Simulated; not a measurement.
# Sr2InTaN6, revPBE: a self-consistent calculation at fixed positions

Program: an electronic-structure code (development build), plane waves with its own PAW datasets. The cell is a known structure type with other elements put in, then strained and with its atoms displaced. It was generated, and needn't be a real material.

## Input

Lengths are in Å, energies in eV and positions fractional. Keys for the starting density, mixing and convergence are left out.

```yaml
crystal:
  lattice:
    - [-0.085341, 5.753989, -0.030253]
    - [5.726177, -0.085341, -0.057871]
    - [2.861445, 2.855772, -4.270409]
  atoms:
    - { symbol: Sr, position: [0.7295, 0.292252, 0.497342] }
    - { symbol: Sr, position: [0.249817, 0.725997, 0.496037] }
    - { symbol: In, position: [0.993217, 0.97714, 0.021129] }
    - { symbol: Ta, position: [0.513687, 0.472702, 0.031179] }
    - { symbol: "N", position: [0.236912, 0.230108, 0.505905] }
    - { symbol: "N", position: [0.699004, 0.738847, 0.550048] }
    - { symbol: "N", position: [0.270547, 0.157307, 0.068131] }
    - { symbol: "N", position: [0.227366, 0.720252, 0.985676] }
    - { symbol: "N", position: [0.710064, 0.79087, 0.965441] }
    - { symbol: "N", position: [0.780197, 0.244143, 0.047709] }
kpoints:
  mp_grid: { grid: [4, 4, 4], shift: [0.5, 0.0, 0.0] }
magnetization:
  spin_polarized: false
scf:
  occupations: { method: fermi_dirac, width: 0.1327 }
  lower_state_search: "off"
hamiltonian:
  pseudopotentials: { kind: paw }
  xc: revpbe
basis:
  ecutwfc: 420
```

## Result

- Free energy: -24950.1577 eV per cell, -2495.0158 eV per atom (its zero depends on the PAW datasets)
- Energy extrapolated to zero smearing: -24949.8869 eV per cell
- Valence electrons: 76
- k-points at the start of the run: 32
- Spin: not polarised

Electrons near each atom are the smooth valence density's integral over a sphere (radii in Å: Sr 1.40, In 1.40, Ta 1.40, N 1.02). The spheres may overlap, only waves up to 11 Å⁻¹ are summed, and the values aren't ionic charges.

| Atom | Electrons |
|---|---|
| Sr 1 | 8.08 |
| Sr 2 | 8.10 |
| In 3 | 12.16 |
| Ta 4 | 11.97 |
| N 5 | 4.74 |
| N 6 | 4.67 |
| N 7 | 4.72 |
| N 8 | 4.65 |
| N 9 | 4.85 |
| N 10 | 4.79 |

Long-wave Fourier components of the smooth valence density, as its integral over the cell times exp(-iG·r), in electrons:

| h k l | d, Å | Re | Im |
|---|---|---|---|
| 0 1 1 | 4.784 | 0.55 | 0.37 |
| 1 0 1 | 4.779 | 0.32 | 1.68 |
| 1 0 0 | 4.731 | -1.53 | 0.85 |
| 0 1 0 | 4.695 | 0.87 | 0.48 |
| 0 0 1 | 4.226 | 13.1 | -3.52 |
| 1 -1 0 | 4.119 | 12.3 | -3.37 |
| 1 1 1 | 3.998 | 12.8 | -0.90 |
| 1 -1 -1 | 2.959 | 16.1 | -0.84 |
| 1 -1 1 | 2.940 | 12.5 | -2.04 |
| 1 1 2 | 2.936 | 14.9 | -2.50 |
| 2 0 1 | 2.876 | 17.4 | 0.98 |
| 1 1 0 | 2.873 | 15.8 | -0.88 |
| 0 2 1 | 2.862 | 15.9 | -0.57 |
| 0 1 2 | 2.548 | -2.47 | 0.27 |

This state isn't known to be the ground state.
